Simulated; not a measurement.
# OsIn2, r2SCAN: a self-consistent calculation at fixed positions

Program: an electronic-structure code (development build), plane waves with its own PAW datasets. The cell is a known structure type with other elements put in, at an estimated volume. It was generated, and needn't be a real material.

## Input

Lengths are in Å, energies in eV and positions fractional. Keys for the starting density, mixing and convergence are left out.

```yaml
crystal:
  lattice:
    - [0.0, 3.14992763, 3.14992763]
    - [3.14992763, 0.0, 3.14992763]
    - [3.14992763, 3.14992763, 0.0]
  atoms:
    - { symbol: Os, position: [0.0, 0.0, 0.0] }
    - { symbol: In, position: [0.25, 0.25, 0.25] }
    - { symbol: In, position: [0.75, 0.75, 0.75] }
kpoints:
  mp_grid: { grid: [5, 5, 5], shift: [0.0, 0.0, 0.0] }
magnetization:
  spin_polarized: false
scf:
  occupations: { method: fermi_dirac }
  lower_state_search: "off"
hamiltonian:
  pseudopotentials: { kind: paw }
  xc: r2scan
basis:
  ecutwfc: 500
```

## Result

- Free energy: -22620.2367 eV per cell, -7540.0789 eV per atom (its zero depends on the PAW datasets)
- Energy extrapolated to zero smearing: -22620.2019 eV per cell
- Valence electrons: 42
- k-points at the start of the run: 10
- Spin: not polarised

Electrons near each atom are the smooth valence density's integral over a sphere (radii in Å: Os 1.40, In 1.40). The spheres may overlap, only waves up to 11 Å⁻¹ are summed, and the values aren't ionic charges.

| Atom | Electrons |
|---|---|
| Os 1 | 15.01 |
| In 2 | 11.63 |
| In 3 | 11.63 |

Long-wave Fourier components of the smooth valence density, as its integral over the cell times exp(-iG·r), in electrons:

| h k l | d, Å | Re | Im |
|---|---|---|---|
| 0 1 0 | 3.637 | 10.9 | 0.00 |
| 1 0 0 | 3.637 | 10.9 | 0.00 |
| 1 1 1 | 3.637 | 10.9 | 0.00 |
| 0 0 1 | 3.637 | 10.9 | 0.00 |
| 0 1 1 | 3.150 | -6.10 | 0.00 |
| 1 0 1 | 3.150 | -6.10 | 0.00 |
| 1 1 0 | 3.150 | -6.10 | 0.00 |
| 1 1 2 | 2.227 | 17.2 | 0.00 |
| 1 2 1 | 2.227 | 17.2 | 0.00 |
| 1 -1 0 | 2.227 | 17.2 | 0.00 |
| 2 1 1 | 2.227 | 17.2 | 0.00 |
| 0 1 -1 | 2.227 | 17.2 | 0.00 |
| 1 0 -1 | 2.227 | 17.2 | 0.00 |
| 1 2 2 | 1.899 | 4.58 | 0.00 |

This state isn't known to be the ground state.
